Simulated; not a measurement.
# Ag2Se4Bi2, PBEsol: a self-consistent calculation at fixed positions

Program: an electronic-structure code (development build), plane waves with its own PAW datasets. The cell is a known structure type with other elements put in, at an estimated volume. It was generated, and needn't be a real material.

## Input

Lengths are in Å, energies in eV and positions fractional. Keys for the starting density, mixing and convergence are left out.

```yaml
crystal:
  lattice:
    - [0.0, 6.185748, 0.0]
    - [6.185748, 0.0, 0.0]
    - [3.092874, 3.092874, -5.934519]
  atoms:
    - { symbol: Ag, position: [0.0, 0.0, 0.0] }
    - { symbol: Ag, position: [0.75, 0.25, 0.5] }
    - { symbol: Se, position: [0.375, 0.38345, 0.75] }
    - { symbol: Se, position: [0.61655, 0.125, 0.25] }
    - { symbol: Se, position: [0.875, 0.86655, 0.75] }
    - { symbol: Se, position: [0.13345, 0.625, 0.25] }
    - { symbol: Bi, position: [0.5, 0.5, 0.0] }
    - { symbol: Bi, position: [0.25, 0.75, 0.5] }
kpoints:
  mp_grid: { grid: [4, 4, 3], shift: [0.0, 0.0, 0.0] }
magnetization:
  spin_polarized: false
scf:
  occupations: { method: tetrahedron }
  lower_state_search: "off"
hamiltonian:
  pseudopotentials: { kind: paw }
  xc: pbesol
basis:
  ecutwfc: 420
```

## Result

- Free energy: -61224.6632 eV per cell, -7653.0829 eV per atom (its zero depends on the PAW datasets)
- Valence electrons: 132
- k-points at the start of the run: 17
- Spin: not polarised

Electrons near each atom are the smooth valence density's integral over a sphere (radii in Å: Ag 1.40, Se 1.40, Bi 1.40). The spheres may overlap, only waves up to 11 Å⁻¹ are summed, and the values aren't ionic charges.

| Atom | Electrons |
|---|---|
| Ag 1 | 18.02 |
| Ag 2 | 18.02 |
| Se 3 | 15.15 |
| Se 4 | 15.15 |
| Se 5 | 15.15 |
| Se 6 | 15.15 |
| Bi 7 | 12.94 |
| Bi 8 | 12.94 |

Long-wave Fourier components of the smooth valence density, as the integral over the cell of the density times exp(-iG·r), in electrons:

| h k l | d, Å | Re | Im |
|---|---|---|---|
| 0 1 0 | 5.486 | 3.65 | -3.65 |
| 0 1 1 | 5.486 | 3.65 | 3.65 |
| 1 0 0 | 5.486 | 3.65 | 3.65 |
| 1 0 1 | 5.486 | 3.65 | -3.65 |
| 1 1 0 | 3.521 | 46.2 | 47.8 |
| 1 1 2 | 3.521 | 46.2 | -47.8 |
| 1 -1 1 | 3.521 | 46.2 | 47.8 |
| 1 -1 -1 | 3.521 | 46.2 | -47.8 |
| 0 1 2 | 3.333 | 5.73 | -5.73 |
| 0 1 -1 | 3.333 | 5.73 | 5.73 |
| 1 0 2 | 3.333 | 5.73 | 5.73 |
| 1 0 -1 | 3.333 | 5.73 | -5.73 |
| 0 2 1 | 3.093 | -2.17 | 0.00 |
| 2 0 1 | 3.093 | -2.17 | 0.00 |

This state isn't known to be the ground state.
